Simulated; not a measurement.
# K2NaF6Mo, PBE0: a self-consistent calculation at fixed positions

Program: an electronic-structure code (development build), plane waves with its own PAW datasets. The cell is strained, with displaced atoms. It was generated, and needn't be a real material.

## Input

Lengths are in Å, energies in eV and positions fractional. Keys for the starting density, mixing and convergence are left out.

```yaml
crystal:
  lattice:
    - [0.012841, 4.078672, 4.078175]
    - [4.08591, -0.007696, 4.098712]
    - [4.090612, 4.10391, -0.012397]
  atoms:
    - { symbol: K, position: [0.237666, 0.278956, 0.239404] }
    - { symbol: K, position: [0.72549, 0.731874, 0.753012] }
    - { symbol: Na, position: [0.49899, 0.503483, 0.502112] }
    - { symbol: F, position: [0.736516, 0.214315, 0.240902] }
    - { symbol: F, position: [0.239356, 0.75394, 0.211585] }
    - { symbol: F, position: [0.242247, 0.75944, 0.74797] }
    - { symbol: F, position: [0.792976, 0.232111, 0.72168] }
    - { symbol: F, position: [0.247474, 0.191453, 0.79074] }
    - { symbol: F, position: [0.74789, 0.745832, 0.207588] }
    - { symbol: Mo, position: [0.999562, 0.056372, 0.937846] }
kpoints:
  mp_grid: { grid: [2, 2, 2], shift: [0, 0, 0] }
magnetization:
  spin_polarized: false
scf:
  occupations: { method: cold, width: 0.0549 }
hamiltonian:
  pseudopotentials: { kind: paw }
  xc: pbe0
basis:
  ecutwfc: 420
```

## Result

The hybrid ran on the mesh above. Its free energy and density were then corrected to a 4×4×4 mesh, by adding the change that a PBE run showed between the two meshes.

- Free energy: -14375.5493 eV per cell, -1437.5549 eV per atom (its zero depends on the PAW datasets)
- Valence electrons: 83
- k-points at the start of the run: 8
- Spin: not polarised

Electrons near each atom are the smooth valence density's integral over a sphere (radii in Å: K 1.40, Na 1.40, F 0.96, Mo 1.40). The spheres may overlap, only waves up to 11 Å⁻¹ are summed, and the values aren't ionic charges.

| Atom | Electrons |
|---|---|
| K 1 | 7.84 |
| K 2 | 7.85 |
| Na 3 | 8.79 |
| F 4 | 6.82 |
| F 5 | 6.77 |
| F 6 | 6.81 |
| F 7 | 6.93 |
| F 8 | 7.04 |
| F 9 | 6.75 |
| Mo 10 | 14.65 |

Long-wave Fourier components of the smooth valence density, as the integral over the cell of the density times exp(-iG·r), in electrons:

| h k l | d, Å | Re | Im |
|---|---|---|---|
| 0 0 1 | 4.740 | 6.70 | 3.98 |
| 0 1 0 | 4.732 | 4.98 | -2.50 |
| 1 1 1 | 4.721 | 7.65 | 1.33 |
| 1 0 0 | 4.701 | 4.25 | -0.21 |
| 1 0 1 | 4.095 | 16.3 | 2.20 |
| 1 1 0 | 4.095 | 17.0 | -6.05 |
| 0 1 1 | 4.082 | 16.4 | 4.38 |
| 0 1 -1 | 2.907 | 12.1 | -5.29 |
| 1 1 2 | 2.897 | 12.5 | 0.24 |
| 1 2 1 | 2.894 | 13.7 | -7.00 |
| 1 0 -1 | 2.888 | 12.1 | -5.56 |
| 1 -1 0 | 2.885 | 12.2 | 3.96 |
| 2 1 1 | 2.884 | 13.0 | 1.89 |
| 1 0 2 | 2.477 | 1.23 | 4.06 |

This state isn't known to be the ground state.
